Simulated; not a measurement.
# ScH2S3Ho3, PBE: a self-consistent calculation at fixed positions

Program: an electronic-structure code (development build), plane waves with its own PAW datasets. The cell is a stack of two films. It was generated, and needn't be a real material.

## Input

Lengths are in Å, energies in eV and positions fractional. Keys for the starting density, mixing and convergence are left out.

```yaml
crystal:
  lattice:
    - [3.63758, 0.039575, -0.009676]
    - [-1.853063, -3.175033, 0.008263]
    - [-0.036933, -0.015095, 13.995724]
  atoms:
    - { symbol: Sc, position: [0.672783, 0.553018, 0.087179] }
    - { symbol: H, position: [0.014937, 0.213975, 0.127539] }
    - { symbol: H, position: [0.338376, 0.865012, 0.046632] }
    - { symbol: S, position: [0.116144, 0.142626, 0.238297] }
    - { symbol: S, position: [0.796476, 0.461864, 0.499255] }
    - { symbol: S, position: [0.476101, 0.82848, 0.764383] }
    - { symbol: Ho, position: [0.450758, 0.783154, 0.372432] }
    - { symbol: Ho, position: [0.087934, 0.114502, 0.636288] }
    - { symbol: Ho, position: [0.791274, 0.473014, 0.892702] }
kpoints:
  mp_grid: { grid: [6, 6, 2], shift: [0.5, 0.0, 0.5] }
magnetization:
  spin_polarized: false
scf:
  occupations: { method: fermi_dirac }
  lower_state_search: "off"
hamiltonian:
  pseudopotentials: { kind: paw }
  xc: pbe
basis:
  ecutwfc: 420
```

## Result

- Free energy: -38835.1282 eV per cell, -4315.0142 eV per atom (its zero depends on the PAW datasets)
- Energy extrapolated to zero smearing: -38834.1377 eV per cell
- Valence electrons: 94
- k-points at the start of the run: 36
- Spin: not polarised

Electrons near each atom are the smooth valence density's integral over a sphere (radii in Å: Sc 1.40, H 0.66, S 1.32, Ho 1.40). The spheres may overlap, only waves up to 11 Å⁻¹ are summed, and the values aren't ionic charges.

| Atom | Electrons |
|---|---|
| Sc 1 | 9.55 |
| H 2 | 0.68 |
| H 3 | 0.64 |
| S 4 | 5.44 |
| S 5 | 5.46 |
| S 6 | 5.50 |
| Ho 7 | 19.04 |
| Ho 8 | 19.04 |
| Ho 9 | 19.05 |

Long-wave Fourier components of the smooth valence density, as its integral over the cell times exp(-iG·r), in electrons:

| h k l | d, Å | Re | Im |
|---|---|---|---|
| 0 0 1 | 13.996 | -5.79 | 6.96 |
| 0 0 2 | 6.998 | 1.05 | 8.89 |
| 0 0 3 | 4.665 | 12.4 | 3.44 |
| 0 0 4 | 3.499 | -37.4 | 2.96 |
| 1 -1 0 | 3.181 | 5.03 | -1.81 |
| 0 1 0 | 3.155 | -5.55 | 3.76 |
| 1 0 0 | 3.122 | -0.44 | 7.38 |
| 1 -1 -1 | 3.106 | -14.8 | -25.4 |
| 1 -1 1 | 3.098 | 7.44 | -15.6 |
| 0 1 1 | 3.079 | -6.88 | -2.87 |
| 0 1 -1 | 3.076 | -35.4 | -2.54 |
| 1 0 -1 | 3.049 | 5.44 | 2.47 |
| 1 0 1 | 3.045 | -3.64 | 36.3 |
| 1 -1 -2 | 2.902 | -2.53 | 19.5 |

This state isn't known to be the ground state.
